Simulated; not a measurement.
# LuZn, PBE: a self-consistent calculation at fixed positions

Program: an electronic-structure code (development build), plane waves with its own PAW datasets. The cell matches entry 1523860 of the Crystallography Open Database, at 1.001 times its volume per atom.

## Input

Lengths are in Å, energies in eV and positions fractional. Keys for the starting density, mixing and convergence are left out.

```yaml
crystal:
  lattice:
    - [3.492599, 0.0, 0.0]
    - [0.0, 3.492599, 0.0]
    - [0.0, 0.0, 3.492599]
  atoms:
    - { symbol: Lu, position: [0.0, 0.0, 0.0] }
    - { symbol: Zn, position: [0.5, 0.5, 0.5] }
kpoints:
  mp_grid: { grid: [5, 5, 5], shift: [0.0, 0.0, 0.0] }
magnetization:
  spin_polarized: false
scf:
  occupations: { method: fermi_dirac }
  lower_state_search: "off"
hamiltonian:
  pseudopotentials: { kind: paw }
  xc: pbe
basis:
  ecutwfc: 420
```

## Result

- Free energy: -18052.1299 eV per cell, -9026.0649 eV per atom (its zero depends on the PAW datasets)
- Energy extrapolated to zero smearing: -18052.0986 eV per cell
- Valence electrons: 37
- k-points at the start of the run: 10
- Spin: not polarised

Electrons near each atom are the smooth valence density's integral over a sphere (radii in Å: Lu 1.40, Zn 1.40). The spheres may overlap, only waves up to 11 Å⁻¹ are summed, and the values aren't ionic charges.

| Atom | Electrons |
|---|---|
| Lu 1 | 22.80 |
| Zn 2 | 11.26 |

Long-wave Fourier components of the smooth valence density, as its integral over the cell times exp(-iG·r), in electrons:

| h k l | d, Å | Re | Im |
|---|---|---|---|
| 0 0 1 | 3.493 | 9.43 | 0.00 |
| 0 1 0 | 3.493 | 9.43 | 0.00 |
| 1 0 0 | 3.493 | 9.43 | 0.00 |
| 0 1 1 | 2.470 | 22.5 | 0.00 |
| 0 1 -1 | 2.470 | 22.5 | 0.00 |
| 1 0 1 | 2.470 | 22.5 | 0.00 |
| 1 0 -1 | 2.470 | 22.5 | 0.00 |
| 1 1 0 | 2.470 | 22.5 | 0.00 |
| 1 -1 0 | 2.470 | 22.5 | 0.00 |
| 1 1 1 | 2.017 | 6.38 | 0.00 |
| 1 1 -1 | 2.017 | 6.38 | 0.00 |
| 1 -1 1 | 2.017 | 6.38 | 0.00 |
| 1 -1 -1 | 2.017 | 6.38 | 0.00 |
| 0 0 2 | 1.746 | 16.4 | 0.00 |

This state isn't known to be the ground state.
